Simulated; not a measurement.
# Pb2In4S8, BLYP: a self-consistent calculation at fixed positions

Program: an electronic-structure code (development build), plane waves with its own PAW datasets. The cell is a known structure type with other elements put in, at an estimated volume. It was generated, and needn't be a real material.

## Input

Lengths are in Å, energies in eV and positions fractional. Keys for the starting density, mixing and convergence are left out.

```yaml
crystal:
  lattice:
    - [0.0, 5.43463, 5.43463]
    - [5.43463, 0.0, 5.43463]
    - [5.43463, 5.43463, 0.0]
  atoms:
    - { symbol: Pb, position: [0.0, 0.0, 0.0] }
    - { symbol: Pb, position: [0.25, 0.25, 0.25] }
    - { symbol: In, position: [0.625, 0.625, 0.625] }
    - { symbol: In, position: [0.125, 0.625, 0.625] }
    - { symbol: In, position: [0.625, 0.625, 0.125] }
    - { symbol: In, position: [0.625, 0.125, 0.625] }
    - { symbol: S, position: [0.388, 0.388, 0.388] }
    - { symbol: S, position: [0.414, 0.862, 0.862] }
    - { symbol: S, position: [0.388, 0.388, 0.836] }
    - { symbol: S, position: [0.862, 0.414, 0.862] }
    - { symbol: S, position: [0.836, 0.388, 0.388] }
    - { symbol: S, position: [0.862, 0.862, 0.862] }
    - { symbol: S, position: [0.388, 0.836, 0.388] }
    - { symbol: S, position: [0.862, 0.862, 0.414] }
kpoints:
  mp_grid: { grid: [3, 3, 3], shift: [0.0, 0.0, 0.0] }
magnetization:
  spin_polarized: false
scf:
  occupations: { method: fermi_dirac }
  lower_state_search: "off"
hamiltonian:
  pseudopotentials: { kind: paw }
  xc: blyp
basis:
  ecutwfc: 420
```

## Result

- Free energy: -53581.7494 eV per cell, -3827.2678 eV per atom (its zero depends on the PAW datasets)
- Energy extrapolated to zero smearing: -53581.7208 eV per cell
- Valence electrons: 128
- k-points at the start of the run: 4
- Spin: not polarised

Electrons near each atom are the smooth valence density's integral over a sphere (radii in Å: Pb 1.40, In 1.40, S 1.32). The spheres may overlap, only waves up to 11 Å⁻¹ are summed, and the values aren't ionic charges.

| Atom | Electrons |
|---|---|
| Pb 1 | 12.12 |
| Pb 2 | 12.12 |
| In 3 | 11.51 |
| In 4 | 11.51 |
| In 5 | 11.51 |
| In 6 | 11.51 |
| S 7 | 5.45 |
| S 8 | 5.45 |
| S 9 | 5.45 |
| S 10 | 5.45 |
| S 11 | 5.45 |
| S 12 | 5.45 |
| S 13 | 5.45 |
| S 14 | 5.45 |

Long-wave Fourier components of the smooth valence density, as its integral over the cell times exp(-iG·r), in electrons:

| h k l | d, Å | Re | Im |
|---|---|---|---|
| 0 0 1 | 6.275 | -7.46 | 7.46 |
| 0 1 0 | 6.275 | -7.46 | 7.46 |
| 1 0 0 | 6.275 | -7.46 | 7.46 |
| 1 1 1 | 6.275 | -7.46 | -7.46 |
| 1 2 1 | 3.843 | 19.3 | 0.00 |
| 2 1 1 | 3.843 | 19.3 | 0.00 |
| 0 1 -1 | 3.843 | 19.3 | 0.00 |
| 1 0 -1 | 3.843 | 19.3 | 0.00 |
| 1 1 2 | 3.843 | 19.3 | 0.00 |
| 1 -1 0 | 3.843 | 19.3 | 0.00 |
| 0 1 2 | 3.277 | 18.9 | 18.9 |
| 0 2 1 | 3.277 | 18.9 | 18.9 |
| 1 0 2 | 3.277 | 18.9 | 18.9 |
| 1 1 -1 | 3.277 | 18.9 | -18.9 |

This state isn't known to be the ground state.
